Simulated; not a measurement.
# Lu2Rh4, r2SCAN: a self-consistent calculation at fixed positions

Program: an electronic-structure code (development build), plane waves with its own PAW datasets. The cell is a known structure type with other elements put in, then strained and with its atoms displaced. It was generated, and needn't be a real material.

## Input

Lengths are in Å, energies in eV and positions fractional. Keys for the starting density, mixing and convergence are left out.

```yaml
crystal:
  lattice:
    - [0.058469, 3.74213, 3.719775]
    - [3.815648, 0.012324, 3.76592]
    - [3.756759, 3.729385, 0.071214]
  atoms:
    - { symbol: Lu, position: [0.995888, 0.99845, 0.02488] }
    - { symbol: Lu, position: [0.225372, 0.275782, 0.24526] }
    - { symbol: Rh, position: [0.649787, 0.611043, 0.607718] }
    - { symbol: Rh, position: [0.105753, 0.632441, 0.606155] }
    - { symbol: Rh, position: [0.630059, 0.622477, 0.113979] }
    - { symbol: Rh, position: [0.54951, 0.151534, 0.616227] }
kpoints:
  mp_grid: { grid: [4, 4, 4], shift: [0.5, 0.0, 0.0] }
magnetization:
  spin_polarized: false
scf:
  occupations: { method: fermi_dirac }
  lower_state_search: "off"
hamiltonian:
  pseudopotentials: { kind: paw }
  xc: r2scan
basis:
  ecutwfc: 500
```

## Result

- Free energy: -55152.6902 eV per cell, -9192.1150 eV per atom (its zero depends on the PAW datasets)
- Energy extrapolated to zero smearing: -55152.6231 eV per cell
- Valence electrons: 118
- k-points at the start of the run: 32
- Spin: not polarised

Electrons near each atom are the smooth valence density's integral over a sphere (radii in Å: Lu 1.40, Rh 1.40). The spheres may overlap, only waves up to 11 Å⁻¹ are summed, and the values aren't ionic charges.

| Atom | Electrons |
|---|---|
| Lu 1 | 22.96 |
| Lu 2 | 22.94 |
| Rh 3 | 16.46 |
| Rh 4 | 16.54 |
| Rh 5 | 16.47 |
| Rh 6 | 16.48 |

Long-wave Fourier components of the smooth valence density, as the integral over the cell of the density times exp(-iG·r), in electrons:

| h k l | d, Å | Re | Im |
|---|---|---|---|
| 1 1 1 | 4.363 | 6.84 | -5.77 |
| 0 1 0 | 4.343 | -4.24 | -2.84 |
| 1 0 0 | 4.273 | 4.08 | -3.02 |
| 0 0 1 | 4.253 | -0.28 | -6.58 |
| 0 1 1 | 3.756 | 3.66 | -0.11 |
| 1 0 1 | 3.729 | 2.46 | -4.67 |
| 1 1 0 | 3.706 | -5.77 | 0.21 |
| 1 2 1 | 2.680 | 31.8 | -5.10 |
| 1 -1 0 | 2.647 | 32.6 | -4.93 |
| 1 1 2 | 2.646 | 29.9 | 0.66 |
| 2 1 1 | 2.638 | 28.6 | 6.70 |
| 0 1 -1 | 2.620 | 31.0 | 0.42 |
| 1 0 -1 | 2.597 | 29.7 | 7.10 |
| 1 2 2 | 2.282 | 25.4 | -27.0 |

This state isn't known to be the ground state.
